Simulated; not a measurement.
# Fe4C4O12, PBE: a self-consistent calculation at fixed positions

Program: an electronic-structure code (development build), plane waves with its own PAW datasets. The cell matches entry 9016491 of the Crystallography Open Database, at 0.982 times its volume per atom.

## Input

Lengths are in Å, energies in eV and positions fractional. Keys for the starting density, mixing and convergence are left out.

```yaml
crystal:
  lattice:
    - [2.28930968, -1.32172725, 9.55079922]
    - [-2.28930968, 1.32173719, 4.77539961]
    - [2.28930968, 3.96520164, 0.0]
  atoms:
    - { symbol: Fe, position: [0.0, 0.0, 0.0] }
    - { symbol: Fe, position: [0.5, 0.0, 0.5] }
    - { symbol: Fe, position: [0.0, 0.5, 0.5] }
    - { symbol: Fe, position: [0.5, 0.5, 0.0] }
    - { symbol: C, position: [0.25, 0.25, 0.0] }
    - { symbol: C, position: [0.75, 0.25, 0.5] }
    - { symbol: C, position: [0.25, 0.75, 0.5] }
    - { symbol: C, position: [0.75, 0.75, 0.0] }
    - { symbol: O, position: [0.3882, 0.9736, 0.1382] }
    - { symbol: O, position: [0.8882, 0.9736, 0.6382] }
    - { symbol: O, position: [0.1118, 0.5264, 0.1382] }
    - { symbol: O, position: [0.6118, 0.5264, 0.6382] }
    - { symbol: O, position: [0.25, 0.25, 0.7236] }
    - { symbol: O, position: [0.75, 0.25, 0.2236] }
    - { symbol: O, position: [0.1118, 0.0264, 0.3618] }
    - { symbol: O, position: [0.6118, 0.0264, 0.8618] }
    - { symbol: O, position: [0.3882, 0.4736, 0.3618] }
    - { symbol: O, position: [0.8882, 0.4736, 0.8618] }
    - { symbol: O, position: [0.25, 0.75, 0.7764] }
    - { symbol: O, position: [0.75, 0.75, 0.2764] }
kpoints:
  mp_grid: { grid: [3, 5, 4], shift: [0.5, 0.5, 0.0] }
magnetization:
  spin_polarized: true
scf:
  occupations: { method: gaussian, width: 0.2053 }
hamiltonian:
  pseudopotentials: { kind: paw }
  xc: pbe
total_charge: 1
basis:
  ecutwfc: 420
```

## Result

- Free energy: -25738.7143 eV per cell, -1286.9357 eV per atom (its zero depends on the PAW datasets)
- Energy extrapolated to zero smearing: -25738.5662 eV per cell
- Valence electrons: 151
- k-points at the start of the run: 31 (the crystal's symmetry wasn't imposed)
- Spin: collinear
- Total spin moment of the cell: about 0.0 μB

Electrons near each atom are the smooth valence density's integral over a sphere (radii in Å: Fe 1.40, C 1.06, O 0.95). The spheres may overlap, only waves up to 11 Å⁻¹ are summed, and the values aren't ionic charges. The spin moments are the program's own, from other spheres that don't overlap.

| Atom | Electrons | Spin moment, μB |
|---|---|---|
| Fe 1 | 15.62 | -3.43 |
| Fe 2 | 15.62 | -3.43 |
| Fe 3 | 15.62 | 3.43 |
| Fe 4 | 15.62 | 3.43 |
| C 5 | 6.20 | 0.00 |
| C 6 | 6.20 | 0.00 |
| C 7 | 6.20 | 0.00 |
| C 8 | 6.20 | 0.00 |
| O 9 | 6.03 | 0.00 |
| O 10 | 6.03 | 0.00 |
| O 11 | 6.03 | 0.00 |
| O 12 | 6.03 | 0.00 |
| O 13 | 6.03 | 0.00 |
| O 14 | 6.03 | 0.00 |
| O 15 | 6.03 | 0.00 |
| O 16 | 6.03 | 0.00 |
| O 17 | 6.03 | 0.00 |
| O 18 | 6.03 | 0.00 |
| O 19 | 6.03 | 0.00 |
| O 20 | 6.03 | 0.00 |

Long-wave Fourier components of the smooth valence density, as its integral over the cell times exp(-iG·r), in electrons:

| h k l | d, Å | Re | Im |
|---|---|---|---|
| 1 1 1 | 3.469 | 26.3 | 0.00 |
| 1 1 -1 | 3.469 | 26.3 | 0.00 |
| 2 0 0 | 3.469 | 26.3 | 0.00 |
| 3 1 1 | 2.658 | 59.9 | 0.00 |
| 2 2 0 | 2.658 | 60.1 | 0.00 |
| 3 1 -1 | 2.658 | 59.9 | 0.00 |
| 4 2 0 | 2.388 | -11.6 | 0.00 |
| 3 2 1 | 2.322 | 0.17 | 0.00 |
| 3 2 -1 | 2.322 | -0.16 | 0.00 |
| 0 0 2 | 2.289 | 25.1 | 0.00 |
| 1 -1 -1 | 2.289 | 25.0 | 0.00 |
| 1 -1 1 | 2.289 | 25.0 | 0.00 |
| 2 1 2 | 2.064 | 29.3 | 0.00 |
| 1 2 1 | 2.064 | -29.1 | 0.00 |

This state isn't known to be the ground state.
